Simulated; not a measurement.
# Fe6Ga6Sc, r2SCAN: a self-consistent calculation at fixed positions

Program: an electronic-structure code (development build), plane waves with its own PAW datasets. The cell is strained, with displaced atoms. It was generated, and needn't be a real material.

## Input

Lengths are in Å, energies in eV and positions fractional. Keys for the starting density, mixing and convergence are left out.

```yaml
crystal:
  lattice:
    - [-0.034204, -0.017977, 4.96087]
    - [4.153456, -4.237706, 2.467105]
    - [4.244356, 4.293204, -2.524677]
  atoms:
    - { symbol: Fe, position: [0.489035, 0.748469, 0.779603] }
    - { symbol: Fe, position: [0.446218, 0.241651, 0.236647] }
    - { symbol: Ga, position: [0.341258, 0.127797, 0.81823] }
    - { symbol: Ga, position: [0.618849, 0.859836, 0.155575] }
    - { symbol: Ga, position: [0.995199, 0.335141, 0.339568] }
    - { symbol: Ga, position: [0.977816, 0.63906, 0.623621] }
    - { symbol: Sc, position: [0.057832, 0.001013, 0.979682] }
    - { symbol: Ga, position: [0.402696, 0.635515, 0.331624] }
    - { symbol: Ga, position: [0.698597, 0.354276, 0.661958] }
    - { symbol: Fe, position: [0.451241, 0.969326, 0.471239] }
    - { symbol: Fe, position: [0.006138, 0.96766, 0.485367] }
    - { symbol: Fe, position: [0.529082, 0.501425, 0.049287] }
    - { symbol: Fe, position: [0.96432, 0.478717, 0.993522] }
kpoints:
  mp_grid: { grid: [4, 3, 3], shift: [0.5, 0.0, 0.0] }
magnetization:
  spin_polarized: false
scf:
  occupations: { method: gaussian, width: 0.0108 }
  lower_state_search: "off"
hamiltonian:
  pseudopotentials: { kind: paw }
  xc: r2scan
basis:
  ecutwfc: 500
```

## Result

- Free energy: -51792.2899 eV per cell, -3984.0223 eV per atom (its zero depends on the PAW datasets)
- Energy extrapolated to zero smearing: -51792.2891 eV per cell
- Valence electrons: 185
- k-points at the start of the run: 18
- Spin: not polarised

Electrons near each atom are the smooth valence density's integral over a sphere (radii in Å: Fe 1.40, Ga 1.40, Sc 1.40). The spheres may overlap, only waves up to 11 Å⁻¹ are summed, and the values aren't ionic charges.

| Atom | Electrons |
|---|---|
| Fe 1 | 16.19 |
| Fe 2 | 16.15 |
| Ga 3 | 12.49 |
| Ga 4 | 12.73 |
| Ga 5 | 12.45 |
| Ga 6 | 12.22 |
| Sc 7 | 9.71 |
| Ga 8 | 12.69 |
| Ga 9 | 12.32 |
| Fe 10 | 16.17 |
| Fe 11 | 16.00 |
| Fe 12 | 16.23 |
| Fe 13 | 16.11 |

Long-wave Fourier components of the smooth valence density, as its integral over the cell times exp(-iG·r), in electrons:

| h k l | d, Å | Re | Im |
|---|---|---|---|
| 0 0 1 | 6.018 | -2.27 | -7.87 |
| 0 1 0 | 5.939 | -3.21 | 2.95 |
| 1 1 -1 | 4.299 | -19.5 | -7.24 |
| 1 0 -1 | 4.297 | -6.45 | -7.27 |
| 1 0 0 | 4.273 | -22.6 | -3.40 |
| 0 1 -1 | 4.256 | -11.3 | -6.32 |
| 1 1 0 | 4.245 | -8.15 | -27.2 |
| 0 1 1 | 4.198 | -33.9 | -2.92 |
| 1 1 -2 | 3.043 | -8.13 | -1.41 |
| 1 0 -2 | 3.032 | 10.0 | 1.53 |
| 0 0 2 | 3.009 | 4.91 | 1.51 |
| 1 0 1 | 3.007 | -12.8 | 11.9 |
| 1 2 -1 | 3.005 | -7.91 | 3.63 |
| 1 -1 0 | 3.004 | -3.19 | -7.18 |

This state isn't known to be the ground state.
